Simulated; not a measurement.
# N2Nb2Cr2, PBE: a self-consistent calculation at fixed positions

Program: an electronic-structure code (development build), plane waves with its own PAW datasets. The cell is strained, with displaced atoms. It was generated, and needn't be a real material. It carries a charge of -1 e.

## Input

Lengths are in Å, energies in eV and positions fractional. Keys for the starting density, mixing and convergence are left out.

```yaml
crystal:
  lattice:
    - [2.996837, 4.4e-05, -5.4e-05]
    - [4.4e-05, 2.996888, 1.2e-05]
    - [-0.000131, 2.9e-05, 7.293361]
  atoms:
    - { symbol: "N", position: [0.01064, 0.49914, 0.344913] }
    - { symbol: "N", position: [0.52652, 0.961181, 0.657785] }
    - { symbol: Nb, position: [0.935714, 0.506021, 0.676569], spin: 1, spin_axis: [-2.0e-05, 0.0, 1.0] }
    - { symbol: Nb, position: [0.549638, 0.042363, 0.323451], spin: 1, spin_axis: [-2.0e-05, 0.0, 1.0] }
    - { symbol: Cr, position: [0.962004, 0.473117, 0.101971], spin: 3, spin_axis: [-2.0e-05, 0.0, 1.0] }
    - { symbol: Cr, position: [0.498167, 0.995157, 0.931813], spin: 3, spin_axis: [-2.0e-05, 0.0, 1.0] }
kpoints:
  mp_grid: { grid: [6, 6, 3], shift: [0.0, 0.0, 0.5] }
magnetization:
  noncollinear: true
  spin_orbit: false
scf:
  occupations: { method: fermi_dirac }
hamiltonian:
  pseudopotentials: { kind: paw }
  xc: pbe
total_charge: -1
basis:
  ecutwfc: 420
```

## Result

- Free energy: -16610.6425 eV per cell, -2768.4404 eV per atom (its zero depends on the PAW datasets)
- Energy extrapolated to zero smearing: -16610.5904 eV per cell
- Valence electrons: 65
- k-points at the start of the run: 56
- Spin: spinor wavefunctions, with every site's spin moment under 0.01 μB

Electrons near each atom are the smooth valence density's integral over a sphere (radii in Å: N 1.02, Nb 1.40, Cr 1.40). The spheres may overlap, only waves up to 11 Å⁻¹ are summed, and the values aren't ionic charges.

| Atom | Electrons |
|---|---|
| N 1 | 5.37 |
| N 2 | 5.32 |
| Nb 3 | 12.29 |
| Nb 4 | 12.29 |
| Cr 5 | 14.74 |
| Cr 6 | 14.17 |

Long-wave Fourier components of the smooth valence density, as the integral over the cell of the density times exp(-iG·r), in electrons:

| h k l | d, Å | Re | Im |
|---|---|---|---|
| 0 0 1 | 7.293 | 6.90 | -2.33 |
| 0 0 2 | 3.647 | -2.97 | -2.11 |
| 0 1 0 | 2.997 | -0.20 | -2.08 |
| 1 0 0 | 2.997 | -0.46 | 7.38 |
| 0 1 1 | 2.772 | -2.17 | 2.39 |
| 1 0 -1 | 2.772 | -1.33 | 3.17 |
| 0 1 -1 | 2.772 | 4.65 | -3.94 |
| 1 0 1 | 2.772 | -0.93 | -4.13 |
| 0 0 3 | 2.431 | 15.2 | 0.03 |
| 1 0 -2 | 2.315 | -5.49 | 13.5 |
| 0 1 2 | 2.315 | 3.30 | 16.0 |
| 0 1 -2 | 2.315 | 2.55 | -15.5 |
| 1 0 2 | 2.315 | 0.00 | -17.0 |
| 1 1 0 | 2.119 | -25.4 | -2.32 |

This state isn't known to be the ground state.
